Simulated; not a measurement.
# ReF4, a composed functional: a self-consistent calculation at fixed positions

Program: an electronic-structure code (development build), plane waves with its own PAW datasets. The cell is a known structure type with other elements put in, then strained and with its atoms displaced. It was generated, and needn't be a real material.

## Input

Lengths are in Å, energies in eV and positions fractional. Keys for the starting density, mixing and convergence are left out.

```yaml
crystal:
  lattice:
    - [-0.054055, 3.845325, -0.113332]
    - [3.823658, -0.054055, -0.088265]
    - [1.971214, 2.006589, -3.808773]
  atoms:
    - { symbol: Re, position: [0.053231, 0.018681, 0.969124] }
    - { symbol: F, position: [0.266827, 0.189735, 0.551551] }
    - { symbol: F, position: [0.76919, 0.770705, 0.474248] }
    - { symbol: F, position: [0.50314, 0.023818, 0.988677] }
    - { symbol: F, position: [0.966226, 0.5049, 0.022064] }
kpoints:
  mp_grid: { grid: [5, 5, 5], shift: [0.5, 0.5, 0.5] }
magnetization:
  spin_polarized: false
scf:
  occupations: { method: fermi_dirac }
  lower_state_search: "off"
hamiltonian:
  pseudopotentials: { kind: paw }
  xc: { exchange: slater, correlation: lda }
basis:
  ecutwfc: 420
```

## Result

- Free energy: -13777.3911 eV per cell, -2755.4782 eV per atom (its zero depends on the PAW datasets)
- Energy extrapolated to zero smearing: -13777.3211 eV per cell
- Valence electrons: 43
- k-points at the start of the run: 63
- Spin: not polarised

Electrons near each atom are the smooth valence density's integral over a sphere (radii in Å: Re 1.40, F 0.96). The spheres may overlap, only waves up to 11 Å⁻¹ are summed, and the values aren't ionic charges.

| Atom | Electrons |
|---|---|
| Re 1 | 16.07 |
| F 2 | 7.08 |
| F 3 | 6.76 |
| F 4 | 6.87 |
| F 5 | 6.83 |

Long-wave Fourier components of the smooth valence density, as its integral over the cell times exp(-iG·r), in electrons:

| h k l | d, Å | Re | Im |
|---|---|---|---|
| 0 0 1 | 3.700 | 9.80 | 2.39 |
| 1 0 1 | 3.495 | 11.8 | -1.79 |
| 0 1 1 | 3.462 | 9.10 | 1.11 |
| 0 1 0 | 3.330 | 11.6 | -1.26 |
| 1 0 0 | 3.327 | 8.38 | -1.52 |
| 1 -1 0 | 2.749 | 6.86 | -5.87 |
| 1 1 1 | 2.667 | 6.97 | -2.27 |
| 1 1 2 | 2.245 | -11.7 | 1.49 |
| 1 -1 1 | 2.216 | -10.4 | 0.95 |
| 1 -1 -1 | 2.197 | -12.0 | -2.77 |
| 1 0 2 | 2.135 | 1.52 | 0.57 |
| 0 1 2 | 2.119 | 3.30 | 2.75 |
| 1 1 0 | 2.091 | -11.6 | -2.39 |
| 0 1 -1 | 2.029 | 0.68 | -3.58 |

This state isn't known to be the ground state.
